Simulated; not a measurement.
# Ge2, PBEsol: a self-consistent calculation at fixed positions

Program: an electronic-structure code (development build), plane waves with its own PAW datasets. The cell matches entry 9011050 of the Crystallography Open Database, at 1.038 times its volume per atom.

## Input

Lengths are in Å, energies in eV and positions fractional. Keys for the starting density, mixing and convergence are left out.

```yaml
crystal:
  lattice:
    - [0.0, 2.86365127, 2.86365127]
    - [2.86365127, 0.0, 2.86365127]
    - [2.86365127, 2.86365127, 0.0]
  atoms:
    - { symbol: Ge, position: [0.0, 0.0, 0.0] }
    - { symbol: Ge, position: [0.25, 0.25, 0.25] }
kpoints:
  mp_grid: { grid: [5, 5, 5], shift: [0.0, 0.0, 0.0] }
magnetization:
  spin_polarized: false
scf:
  occupations: { method: cold, width: 0.2122 }
  lower_state_search: "off"
hamiltonian:
  pseudopotentials: { kind: paw }
  xc: pbesol
basis:
  ecutwfc: 420
```

## Result

- Free energy: -8506.8857 eV per cell, -4253.4428 eV per atom (its zero depends on the PAW datasets)
- Energy extrapolated to zero smearing: -8506.8845 eV per cell
- Valence electrons: 28
- k-points at the start of the run: 10
- Spin: not polarised

Electrons near each atom are the smooth valence density's integral over a sphere (radii in Å: Ge 1.40). The spheres may overlap, only waves up to 11 Å⁻¹ are summed, and the values aren't ionic charges.

| Atom | Electrons |
|---|---|
| Ge 1 | 13.03 |
| Ge 2 | 13.03 |

Long-wave Fourier components of the smooth valence density, as its integral over the cell times exp(-iG·r), in electrons:

| h k l | d, Å | Re | Im |
|---|---|---|---|
| 0 0 1 | 3.307 | 10.2 | -10.2 |
| 0 1 0 | 3.307 | 10.2 | -10.2 |
| 1 0 0 | 3.307 | 10.2 | -10.2 |
| 1 1 1 | 3.307 | 10.2 | 10.2 |
| 0 1 -1 | 2.025 | 14.7 | 0.00 |
| 1 0 -1 | 2.025 | 14.7 | 0.00 |
| 1 1 2 | 2.025 | 14.7 | 0.00 |
| 1 2 1 | 2.025 | 14.7 | 0.00 |
| 1 -1 0 | 2.025 | 14.7 | 0.00 |
| 2 1 1 | 2.025 | 14.7 | 0.00 |
| 0 1 2 | 1.727 | 6.37 | 6.37 |
| 0 2 1 | 1.727 | 6.37 | 6.37 |
| 1 0 2 | 1.727 | 6.37 | 6.37 |
| 1 1 -1 | 1.727 | 6.37 | -6.37 |

This state isn't known to be the ground state.
